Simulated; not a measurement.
# In2P6, PBE: a self-consistent calculation at fixed positions

Program: an electronic-structure code (development build), plane waves with its own PAW datasets. The cell is a slab in vacuum. It was generated, and needn't be a real material.

## Input

Lengths are in Å, energies in eV and positions fractional. Keys for the starting density, mixing and convergence are left out.

```yaml
crystal:
  lattice:
    - [5.164313, 0.0, 0.0]
    - [0.413072, 5.188366, 0.0]
    - [0.0, 0.0, 17.794858]
  atoms:
    - { symbol: In, position: [0.284714, 0.288832, 0.082758] }
    - { symbol: In, position: [0.788824, 0.759607, 0.216424] }
    - { symbol: P, position: [0.820072, 0.794074, 0.068879] }
    - { symbol: P, position: [0.279369, 0.837748, 0.244734] }
    - { symbol: P, position: [0.851911, 0.300014, 0.243286] }
    - { symbol: P, position: [0.252314, 0.232535, 0.22425] }
    - { symbol: P, position: [0.2025, 0.776038, 0.061065] }
    - { symbol: P, position: [0.779443, 0.223201, 0.063081] }
kpoints:
  mp_grid: { grid: [4, 4, 1], shift: [0.5, 0.5, 0.0] }
magnetization:
  spin_polarized: false
scf:
  occupations: { method: fermi_dirac }
  lower_state_search: "off"
hamiltonian:
  pseudopotentials: { kind: paw }
  xc: pbe
basis:
  ecutwfc: 420
```

## Result

- Free energy: -15726.6183 eV per cell, -1965.8273 eV per atom (its zero depends on the PAW datasets)
- Energy extrapolated to zero smearing: -15726.5301 eV per cell
- Valence electrons: 56
- k-points at the start of the run: 8
- Spin: not polarised

Electrons near each atom are the smooth valence density's integral over a sphere (radii in Å: In 1.40, P 1.39). The spheres may overlap, only waves up to 11 Å⁻¹ are summed, and the values aren't ionic charges.

| Atom | Electrons |
|---|---|
| In 1 | 11.57 |
| In 2 | 11.55 |
| P 3 | 4.88 |
| P 4 | 4.55 |
| P 5 | 4.57 |
| P 6 | 4.90 |
| P 7 | 4.71 |
| P 8 | 4.42 |

Long-wave Fourier components of the smooth valence density, as its integral over the cell times exp(-iG·r), in electrons:

| h k l | d, Å | Re | Im |
|---|---|---|---|
| 0 0 1 | 17.795 | 28.2 | -39.0 |
| 0 0 2 | 8.897 | -8.75 | -27.0 |
| 0 0 3 | 5.932 | -5.04 | -1.88 |
| 0 1 0 | 5.188 | 1.37 | -0.18 |
| 1 0 0 | 5.148 | 4.83 | -0.95 |
| 0 1 1 | 4.981 | 2.65 | -5.40 |
| 0 1 -1 | 4.981 | -2.78 | -2.79 |
| 1 0 1 | 4.945 | 3.60 | -8.18 |
| 1 0 -1 | 4.945 | -0.64 | -0.36 |
| 0 1 2 | 4.482 | -4.49 | -8.20 |
| 0 1 -2 | 4.482 | 1.57 | -8.77 |
| 1 0 2 | 4.456 | -5.64 | -9.47 |
| 1 0 -2 | 4.456 | 0.53 | -6.81 |
| 0 0 4 | 4.449 | 9.89 | -7.68 |

This state isn't known to be the ground state.
